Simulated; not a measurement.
# I4Bi4, PBE with spin-orbit coupling: a self-consistent calculation at fixed positions

Program: an electronic-structure code (development build), plane waves with its own PAW datasets. The cell matches entry 1528276 of the Crystallography Open Database, at 1.038 times its volume per atom.

## Input

Lengths are in Å, energies in eV and positions fractional. Keys for the starting density, mixing and convergence are left out.

```yaml
crystal:
  lattice:
    - [0.0, 4.485445, 0.0]
    - [7.283026, -2.242722, 0.0]
    - [3.260159, 0.0, -10.111762]
  atoms:
    - { symbol: I, position: [0.8596, 0.7192, 0.6153] }
    - { symbol: I, position: [0.1404, 0.2808, 0.3847] }
    - { symbol: Bi, position: [0.1993, 0.3986, 0.7156] }
    - { symbol: Bi, position: [0.8007, 0.6014, 0.2844] }
    - { symbol: Bi, position: [0.825, 0.65, 0.9845] }
    - { symbol: Bi, position: [0.175, 0.35, 0.0155] }
    - { symbol: I, position: [0.5375, 0.075, 0.7832] }
    - { symbol: I, position: [0.4625, 0.925, 0.2168] }
kpoints:
  mp_grid: { grid: [4, 3, 2], shift: [0.5, 0.5, 0.0] }
magnetization:
  noncollinear: true
  spin_orbit: true
scf:
  occupations: { method: fermi_dirac, width: 0.0494 }
hamiltonian:
  pseudopotentials: { kind: paw_fr }
  xc: pbe
basis:
  ecutwfc: 420
```

## Result

- Free energy: -79819.7810 eV per cell, -9977.4726 eV per atom (its zero depends on the PAW datasets)
- Energy extrapolated to zero smearing: -79819.7807 eV per cell
- Valence electrons: 128
- k-points at the start of the run: 12
- Spin: spinor wavefunctions, with every site's spin moment under 0.01 μB

Electrons near each atom are the smooth valence density's integral over a sphere (radii in Å: I 1.40, Bi 1.40). The spheres may overlap, only waves up to 11 Å⁻¹ are summed, and the values aren't ionic charges.

| Atom | Electrons |
|---|---|
| I 1 | 15.05 |
| I 2 | 15.05 |
| Bi 3 | 12.70 |
| Bi 4 | 12.70 |
| Bi 5 | 12.82 |
| Bi 6 | 12.82 |
| I 7 | 15.05 |
| I 8 | 15.05 |

Long-wave Fourier components of the smooth valence density, as its integral over the cell times exp(-iG·r), in electrons:

| h k l | d, Å | Re | Im |
|---|---|---|---|
| 0 0 1 | 10.112 | 4.42 | 0.00 |
| 0 1 0 | 6.932 | -14.8 | 0.00 |
| 0 1 1 | 6.767 | 5.88 | 0.00 |
| 0 0 2 | 5.056 | -20.0 | 0.00 |
| 0 1 -1 | 5.041 | -6.41 | 0.00 |
| 0 1 2 | 4.855 | 2.88 | 0.00 |
| 1 0 0 | 4.268 | 7.48 | 0.00 |
| 1 -1 0 | 4.268 | 7.48 | 0.00 |
| 1 0 1 | 4.072 | -10.5 | 0.00 |
| 1 -1 -1 | 4.072 | -10.5 | 0.00 |
| 1 0 -1 | 3.805 | -7.29 | 0.00 |
| 1 -1 1 | 3.805 | -7.29 | 0.00 |
| 0 2 1 | 3.639 | 20.8 | 0.00 |
| 0 1 -2 | 3.593 | -36.1 | 0.00 |

This state isn't known to be the ground state.
